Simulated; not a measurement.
# OH2, r2SCAN: a self-consistent calculation at fixed positions

Program: an electronic-structure code (development build), plane waves with its own PAW datasets. The system is an isolated atom, molecule or cluster in a periodic box.

## Input

Lengths are in Å, energies in eV and positions fractional. Keys for the starting density, mixing and convergence are left out.

```yaml
crystal:
  lattice:
    - [8.744198, 0.0, 0.0]
    - [0.0, 9.007118, 0.0]
    - [0.0, 0.0, 9.188361]
  atoms:
    - { symbol: O, position: [0.479077175, 0.468153732, 0.548820901] }
    - { symbol: H, position: [0.538647102, 0.552114106, 0.560948776] }
    - { symbol: H, position: [0.461352898, 0.447885894, 0.439051224] }
kpoints:
  mp_grid: { grid: [1, 1, 1], shift: [0.0, 0.0, 0.0] }
magnetization:
  spin_polarized: false
scf:
  occupations: { method: fixed }
  lower_state_search: "off"
hamiltonian:
  pseudopotentials: { kind: paw }
  xc: r2scan
basis:
  ecutwfc: 500
```

## Result

- Free energy: -600.1790 eV per cell, -200.0597 eV per atom (its zero depends on the PAW datasets)
- Valence electrons: 8
- k-points at the start of the run: 1
- Spin: not polarised

Electrons near each atom are the smooth valence density's integral over a sphere (radii in Å: O 0.95, H 0.66). The spheres may overlap, only waves up to 11 Å⁻¹ are summed, and the values aren't ionic charges.

| Atom | Electrons |
|---|---|
| O 1 | 5.96 |
| H 2 | 1.17 |
| H 3 | 0.88 |

Long-wave Fourier components of the smooth valence density, as its integral over the cell times exp(-iG·r), in electrons:

| h k l | d, Å | Re | Im |
|---|---|---|---|
| 0 0 1 | 9.188 | -7.29 | 1.92 |
| 0 1 0 | 9.007 | -7.46 | -1.27 |
| 1 0 0 | 8.744 | -7.53 | -0.83 |
| 0 1 1 | 6.432 | 7.06 | -0.65 |
| 0 1 -1 | 6.432 | 6.56 | 2.96 |
| 1 0 1 | 6.334 | 7.03 | -1.06 |
| 1 0 -1 | 6.334 | 6.71 | 2.57 |
| 1 1 0 | 6.274 | 6.82 | 1.98 |
| 1 -1 0 | 6.274 | 7.24 | -0.41 |
| 1 1 1 | 5.181 | -6.62 | -0.15 |
| 1 1 -1 | 5.181 | -5.85 | -3.47 |
| 1 -1 1 | 5.181 | -6.52 | 2.12 |
| 1 -1 -1 | 5.181 | -6.70 | -1.36 |
| 0 0 2 | 4.594 | 5.49 | -3.25 |

This state isn't known to be the ground state.
